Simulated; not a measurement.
# Sn4Sr2Cu2, r2SCAN: a self-consistent calculation at fixed positions

Program: an electronic-structure code (development build), plane waves with its own PAW datasets. The cell matches entry 7221228 of the Crystallography Open Database, at 1.028 times its volume per atom.

## Input

Lengths are in Å, energies in eV and positions fractional. Keys for the starting density, mixing and convergence are left out.

```yaml
crystal:
  lattice:
    - [4.612896, 0.0, 0.0]
    - [2.306448, -9.866752, 0.0]
    - [0.0, 0.0, -4.562427]
  atoms:
    - { symbol: Sn, position: [0.042, 0.916, 0.75] }
    - { symbol: Sn, position: [0.958, 0.084, 0.25] }
    - { symbol: Sr, position: [0.391, 0.218, 0.75] }
    - { symbol: Sr, position: [0.609, 0.782, 0.25] }
    - { symbol: Sn, position: [0.751, 0.498, 0.75] }
    - { symbol: Sn, position: [0.249, 0.502, 0.25] }
    - { symbol: Cu, position: [0.174, 0.652, 0.75] }
    - { symbol: Cu, position: [0.826, 0.348, 0.25] }
kpoints:
  mp_grid: { grid: [4, 2, 4], shift: [0.5, 0.5, 0.5] }
magnetization:
  spin_polarized: false
scf:
  occupations: { method: fermi_dirac }
  lower_state_search: "off"
hamiltonian:
  pseudopotentials: { kind: paw }
  xc: r2scan
basis:
  ecutwfc: 500
```

## Result

- Free energy: -44531.0091 eV per cell, -5566.3761 eV per atom (its zero depends on the PAW datasets)
- Energy extrapolated to zero smearing: -44530.9678 eV per cell
- Valence electrons: 114
- k-points at the start of the run: 8
- Spin: not polarised

Electrons near each atom are the smooth valence density's integral over a sphere (radii in Å: Sn 1.40, Sr 1.40, Cu 1.40). The spheres may overlap, only waves up to 11 Å⁻¹ are summed, and the values aren't ionic charges.

| Atom | Electrons |
|---|---|
| Sn 1 | 12.36 |
| Sn 2 | 12.36 |
| Sr 3 | 7.99 |
| Sr 4 | 7.99 |
| Sn 5 | 12.30 |
| Sn 6 | 12.30 |
| Cu 7 | 18.51 |
| Cu 8 | 18.51 |

Long-wave Fourier components of the smooth valence density, as its integral over the cell times exp(-iG·r), in electrons:

| h k l | d, Å | Re | Im |
|---|---|---|---|
| 0 1 0 | 9.867 | -21.3 | 0.00 |
| 0 2 0 | 4.933 | 8.92 | 0.00 |
| 1 0 0 | 4.492 | 25.9 | 0.00 |
| 1 1 0 | 4.492 | 25.9 | 0.00 |
| 0 1 1 | 4.141 | -24.7 | 0.00 |
| 0 1 -1 | 4.141 | 24.7 | 0.00 |
| 1 2 0 | 3.777 | -13.0 | 0.00 |
| 1 -1 0 | 3.777 | -13.0 | 0.00 |
| 0 2 1 | 3.350 | 16.8 | 0.00 |
| 0 2 -1 | 3.350 | -16.8 | 0.00 |
| 0 3 0 | 3.289 | 5.82 | 0.00 |
| 1 0 1 | 3.201 | 20.1 | 0.00 |
| 1 0 -1 | 3.201 | -20.1 | 0.00 |
| 1 1 1 | 3.201 | -20.1 | 0.00 |

This state isn't known to be the ground state.
